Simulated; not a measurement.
# Ge4Th2Ru4, a composed functional: a self-consistent calculation at fixed positions

Program: an electronic-structure code (development build), plane waves with its own PAW datasets. The cell is disordered. It was generated, and needn't be a real material.

## Input

Lengths are in Å, energies in eV and positions fractional. Keys for the starting density, mixing and convergence are left out.

```yaml
crystal:
  lattice:
    - [4.707998, 1.351912, -0.871855]
    - [-1.090978, 6.128837, -1.017068]
    - [-0.300844, 0.628683, 6.440277]
  atoms:
    - { symbol: Ge, position: [0.807778, 0.375191, 0.003839] }
    - { symbol: Ge, position: [0.174011, 0.435338, 0.848912] }
    - { symbol: Ge, position: [0.248916, 0.983439, 0.809442] }
    - { symbol: Ge, position: [0.376374, 0.142691, 0.542984] }
    - { symbol: Th, position: [0.431699, 0.46362, 0.282154] }
    - { symbol: Th, position: [0.748211, 0.770183, 0.695813] }
    - { symbol: Ru, position: [0.654919, 0.037841, 0.084236] }
    - { symbol: Ru, position: [0.894866, 0.694951, 0.266158] }
    - { symbol: Ru, position: [0.872964, 0.192421, 0.562592] }
    - { symbol: Ru, position: [0.174082, 0.0544, 0.175611] }
kpoints:
  mp_grid: { grid: [4, 3, 3], shift: [0.5, 0.5, 0.5] }
magnetization:
  spin_polarized: false
scf:
  occupations: { method: fermi_dirac }
  lower_state_search: "off"
hamiltonian:
  pseudopotentials: { kind: paw }
  xc: { exchange: { rpw86: 0.37, rpbe: 0.63 }, correlation: pbesol }
basis:
  ecutwfc: 420
```

## Result

- Free energy: -67488.7529 eV per cell, -6748.8753 eV per atom (its zero depends on the PAW datasets)
- Energy extrapolated to zero smearing: -67488.5921 eV per cell
- Valence electrons: 144
- k-points at the start of the run: 18
- Spin: not polarised

Electrons near each atom are the smooth valence density's integral over a sphere (radii in Å: Ge 1.40, Th 1.40, Ru 1.40). The spheres may overlap, only waves up to 11 Å⁻¹ are summed, and the values aren't ionic charges.

| Atom | Electrons |
|---|---|
| Ge 1 | 13.29 |
| Ge 2 | 13.12 |
| Ge 3 | 13.48 |
| Ge 4 | 13.51 |
| Th 5 | 8.77 |
| Th 6 | 8.68 |
| Ru 7 | 15.34 |
| Ru 8 | 15.18 |
| Ru 9 | 15.24 |
| Ru 10 | 15.27 |

Long-wave Fourier components of the smooth valence density, as the integral over the cell of the density times exp(-iG·r), in electrons:

| h k l | d, Å | Re | Im |
|---|---|---|---|
| 0 0 1 | 6.354 | 11.7 | -3.73 |
| 0 1 0 | 6.252 | 19.6 | -23.6 |
| 1 0 0 | 4.848 | 12.5 | 1.35 |
| 0 1 -1 | 4.535 | -11.7 | 0.59 |
| 0 1 1 | 4.382 | 3.93 | 2.53 |
| 1 0 -1 | 4.255 | -8.10 | 1.58 |
| 1 1 0 | 4.075 | -17.1 | -7.28 |
| 1 1 -1 | 3.748 | -9.84 | -0.39 |
| 1 -1 0 | 3.626 | -1.43 | -13.9 |
| 1 0 1 | 3.549 | 15.9 | 1.19 |
| 1 -1 -1 | 3.325 | -0.51 | 11.8 |
| 1 1 1 | 3.181 | 8.50 | -6.49 |
| 0 0 2 | 3.177 | -3.18 | -12.6 |
| 0 2 0 | 3.126 | 15.6 | -11.5 |

This state isn't known to be the ground state.
